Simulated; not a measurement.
# Li4Co2Sn2S7Se, r2SCAN: a self-consistent calculation at fixed positions

Program: an electronic-structure code (development build), plane waves with its own PAW datasets. The cell is a crystal's, with a point defect. It was generated, and needn't be a real material.

## Input

Lengths are in Å, energies in eV and positions fractional. Keys for the starting density, mixing and convergence are left out.

```yaml
crystal:
  lattice:
    - [6.441518, 0.12019, -0.012097]
    - [0.127299, 6.941274, -0.051448]
    - [-0.013457, -0.060774, 8.08668]
  atoms:
    - { symbol: Li, position: [0.257365, 0.199463, 0.472924] }
    - { symbol: Li, position: [0.80782, 0.850723, 0.96746] }
    - { symbol: Li, position: [0.324238, 0.665001, 0.211581] }
    - { symbol: Li, position: [0.777511, 0.340385, 0.700831] }
    - { symbol: Co, position: [0.771975, 0.354266, 0.206785] }
    - { symbol: Co, position: [0.290003, 0.681122, 0.699112] }
    - { symbol: Sn, position: [0.348965, 0.176961, 0.965943] }
    - { symbol: Sn, position: [0.768594, 0.820159, 0.465775] }
    - { symbol: S, position: [0.417245, 0.318507, 0.188026] }
    - { symbol: S, position: [0.954227, 0.69177, 0.715184] }
    - { symbol: S, position: [0.888528, 0.220888, 0.968688] }
    - { symbol: S, position: [0.394359, 0.826747, 0.450662] }
    - { symbol: S, position: [0.411144, 0.858669, 0.942487] }
    - { symbol: Se, position: [0.948551, 0.16302, 0.442377] }
    - { symbol: S, position: [0.461385, 0.35694, 0.688447] }
    - { symbol: S, position: [0.870674, 0.661471, 0.17526] }
kpoints:
  mp_grid: { grid: [3, 3, 3], shift: [0.0, 0.5, 0.0] }
magnetization:
  spin_polarized: false
scf:
  occupations: { method: fermi_dirac, width: 0.0257 }
  lower_state_search: "off"
hamiltonian:
  pseudopotentials: { kind: paw }
  xc: r2scan
total_charge: -2
basis:
  ecutwfc: 500
```

## Result

- Free energy: -34975.8181 eV per cell, -2185.9886 eV per atom (its zero depends on the PAW datasets)
- Energy extrapolated to zero smearing: -34975.7926 eV per cell
- Valence electrons: 134
- k-points at the start of the run: 14
- Spin: not polarised

Electrons near each atom are the smooth valence density's integral over a sphere (radii in Å: Li 1.40, Co 1.39, Sn 1.40, S 1.32, Se 1.40). The spheres may overlap, only waves up to 11 Å⁻¹ are summed, and the values aren't ionic charges.

| Atom | Electrons |
|---|---|
| Li 1 | 3.22 |
| Li 2 | 2.94 |
| Li 3 | 2.74 |
| Li 4 | 3.16 |
| Co 5 | 16.64 |
| Co 6 | 16.57 |
| Sn 7 | 12.62 |
| Sn 8 | 12.26 |
| S 9 | 5.71 |
| S 10 | 5.44 |
| S 11 | 5.33 |
| S 12 | 5.43 |
| S 13 | 5.50 |
| Se 14 | 15.20 |
| S 15 | 5.39 |
| S 16 | 5.38 |

Long-wave Fourier components of the smooth valence density, as its integral over the cell times exp(-iG·r), in electrons:

| h k l | d, Å | Re | Im |
|---|---|---|---|
| 0 0 1 | 8.086 | -8.54 | -3.68 |
| 0 1 0 | 6.937 | -1.73 | -7.10 |
| 1 0 0 | 6.438 | 1.31 | 6.14 |
| 0 1 -1 | 5.304 | 16.6 | -16.1 |
| 0 1 1 | 5.227 | -27.1 | -14.7 |
| 1 0 -1 | 5.044 | -42.6 | 1.24 |
| 1 0 1 | 5.029 | 15.4 | -16.4 |
| 1 1 0 | 4.808 | 14.3 | -8.15 |
| 1 -1 0 | 4.634 | -7.64 | 3.29 |
| 1 1 -1 | 4.156 | 3.21 | -1.90 |
| 1 1 1 | 4.110 | -26.3 | 3.54 |
| 0 0 2 | 4.043 | 2.71 | -3.74 |
| 1 -1 1 | 4.034 | -14.1 | -27.0 |
| 1 -1 -1 | 4.008 | -2.03 | -20.7 |

This state isn't known to be the ground state.
